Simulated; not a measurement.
# Cs2Cr2S14P4, r2SCAN: a self-consistent calculation at fixed positions

Program: an electronic-structure code (development build), plane waves with its own PAW datasets. The cell is a crystal's, with a point defect. It was generated, and needn't be a real material.

## Input

Lengths are in Å, energies in eV and positions fractional. Keys for the starting density, mixing and convergence are left out.

```yaml
crystal:
  lattice:
    - [8.626208, 9.83532, 0.144089]
    - [4.413046, -5.007558, 0.020172]
    - [0.832092, -0.045674, -6.665491]
  atoms:
    - { symbol: Cs, position: [0.436984, 0.088082, 0.983334] }
    - { symbol: Cs, position: [0.95159, 0.134455, 0.009156] }
    - { symbol: Cr, position: [0.244032, 0.480128, 0.520757] }
    - { symbol: Cr, position: [0.733652, 0.526944, 0.523849] }
    - { symbol: S, position: [0.486055, 0.65753, 0.612968] }
    - { symbol: P, position: [0.966232, 0.627583, 0.55782] }
    - { symbol: P, position: [0.179146, 0.070004, 0.430423] }
    - { symbol: P, position: [0.684876, 0.073805, 0.459637] }
    - { symbol: S, position: [0.333422, 0.675686, 0.75756] }
    - { symbol: S, position: [0.84203, 0.631601, 0.739417] }
    - { symbol: S, position: [0.193329, 0.360273, 0.213923] }
    - { symbol: S, position: [0.673166, 0.329814, 0.260295] }
    - { symbol: S, position: [0.420745, 0.535489, 0.360911] }
    - { symbol: S, position: [0.912101, 0.559887, 0.347117] }
    - { symbol: S, position: [0.246544, 0.188663, 0.666161] }
    - { symbol: S, position: [0.728715, 0.176363, 0.693166] }
    - { symbol: P, position: [0.098371, 0.532115, 0.705432] }
    - { symbol: S, position: [0.578822, 0.574204, 0.737201] }
    - { symbol: S, position: [0.230112, 0.826551, 0.241685] }
    - { symbol: S, position: [0.71392, 0.810126, 0.282277] }
    - { symbol: S, position: [0.994039, 0.999953, 0.542298] }
    - { symbol: S, position: [0.50821, 0.993325, 0.476959] }
kpoints:
  mp_grid: { grid: [2, 3, 3], shift: [0.0, 0.5, 0.0] }
magnetization:
  spin_polarized: false
scf:
  occupations: { method: fermi_dirac }
  lower_state_search: "off"
hamiltonian:
  pseudopotentials: { kind: paw }
  xc: r2scan
basis:
  ecutwfc: 500
```

## Result

- Free energy: -33855.3282 eV per cell, -1538.8786 eV per atom (its zero depends on the PAW datasets)
- Energy extrapolated to zero smearing: -33855.1156 eV per cell
- Valence electrons: 150
- k-points at the start of the run: 10
- Spin: not polarised

Electrons near each atom are the smooth valence density's integral over a sphere (radii in Å: Cs 1.40, Cr 1.40, S 1.32, P 1.39). The spheres may overlap, only waves up to 11 Å⁻¹ are summed, and the values aren't ionic charges.

| Atom | Electrons |
|---|---|
| Cs 1 | 6.69 |
| Cs 2 | 6.68 |
| Cr 3 | 13.69 |
| Cr 4 | 13.50 |
| S 5 | 6.39 |
| P 6 | 5.97 |
| P 7 | 4.69 |
| P 8 | 5.33 |
| S 9 | 5.28 |
| S 10 | 5.66 |
| S 11 | 5.22 |
| S 12 | 5.39 |
| S 13 | 5.32 |
| S 14 | 5.92 |
| S 15 | 5.60 |
| S 16 | 5.64 |
| P 17 | 4.50 |
| S 18 | 6.07 |
| S 19 | 5.17 |
| S 20 | 5.24 |
| S 21 | 5.16 |
| S 22 | 5.24 |

Long-wave Fourier components of the smooth valence density, as its integral over the cell times exp(-iG·r), in electrons:

| h k l | d, Å | Re | Im |
|---|---|---|---|
| 1 0 0 | 12.937 | -4.41 | -0.16 |
| 0 0 1 | 6.674 | -48.1 | 6.29 |
| 0 1 0 | 6.591 | -23.9 | 1.51 |
| 2 0 0 | 6.468 | -22.6 | -0.98 |
| 1 -1 0 | 6.220 | 3.73 | 2.79 |
| 1 0 1 | 6.127 | 1.00 | -5.09 |
| 1 0 -1 | 5.753 | 2.50 | -1.70 |
| 1 1 0 | 5.577 | -3.90 | -4.06 |
| 2 -1 0 | 4.962 | 30.4 | -6.45 |
| 0 1 1 | 4.925 | 22.0 | -17.3 |
| 2 0 1 | 4.835 | 15.7 | 14.8 |
| 1 -1 -1 | 4.670 | -3.86 | -1.61 |
| 1 1 1 | 4.538 | 6.38 | -0.47 |
| 0 1 -1 | 4.485 | 28.2 | -1.79 |

This state isn't known to be the ground state.
